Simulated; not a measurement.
# Cs2PdC2, PBE: a self-consistent calculation at fixed positions

Program: an electronic-structure code (development build), plane waves with its own PAW datasets. The cell matches entry 1526416 of the Crystallography Open Database, at 1.043 times its volume per atom.

## Input

Lengths are in Å, energies in eV and positions fractional. Keys for the starting density, mixing and convergence are left out.

```yaml
crystal:
  lattice:
    - [5.70387508, 0.0, 0.0]
    - [-2.85193754, 4.93970025, 0.0]
    - [0.0, 0.0, 5.37322154]
  atoms:
    - { symbol: Cs, position: [0.3333, 0.6667, 0.2736] }
    - { symbol: Cs, position: [0.6667, 0.3333, 0.7264] }
    - { symbol: Pd, position: [0.0, 0.0, 0.0] }
    - { symbol: C, position: [0.0, 0.0, 0.3811] }
    - { symbol: C, position: [0.0, 0.0, 0.6189] }
kpoints:
  mp_grid: { grid: [4, 4, 4], shift: [0.0, 0.0, 0.0] }
magnetization:
  spin_polarized: false
scf:
  occupations: { method: fermi_dirac }
  lower_state_search: "off"
hamiltonian:
  pseudopotentials: { kind: paw }
  xc: pbe
basis:
  ecutwfc: 420
```

## Result

- Free energy: -18816.1349 eV per cell, -3763.2270 eV per atom (its zero depends on the PAW datasets)
- Energy extrapolated to zero smearing: -18816.1349 eV per cell
- Valence electrons: 44
- k-points at the start of the run: 24
- Spin: not polarised

Electrons near each atom are the smooth valence density's integral over a sphere (radii in Å: Cs 1.40, Pd 1.40, C 1.06). The spheres may overlap, only waves up to 11 Å⁻¹ are summed, and the values aren't ionic charges.

| Atom | Electrons |
|---|---|
| Cs 1 | 6.70 |
| Cs 2 | 6.70 |
| Pd 3 | 17.46 |
| C 4 | 4.20 |
| C 5 | 4.20 |

Long-wave Fourier components of the smooth valence density, as its integral over the cell times exp(-iG·r), in electrons:

| h k l | d, Å | Re | Im |
|---|---|---|---|
| 0 0 1 | 5.373 | 8.79 | 0.00 |
| 1 -1 0 | 4.940 | 16.4 | 0.00 |
| 0 1 0 | 4.940 | 16.4 | 0.00 |
| 1 0 0 | 4.940 | 16.4 | 0.00 |
| 1 -1 1 | 3.636 | 17.0 | 0.00 |
| 1 -1 -1 | 3.636 | 2.65 | 0.00 |
| 1 0 1 | 3.636 | 2.64 | 0.00 |
| 1 0 -1 | 3.636 | 17.0 | 0.00 |
| 0 1 1 | 3.636 | 17.0 | 0.00 |
| 0 1 -1 | 3.636 | 2.64 | 0.00 |
| 2 -1 0 | 2.852 | 20.8 | 0.00 |
| 1 -2 0 | 2.852 | 20.8 | 0.00 |
| 1 1 0 | 2.852 | 20.8 | 0.00 |
| 0 0 2 | 2.687 | 6.59 | 0.00 |

This state isn't known to be the ground state.
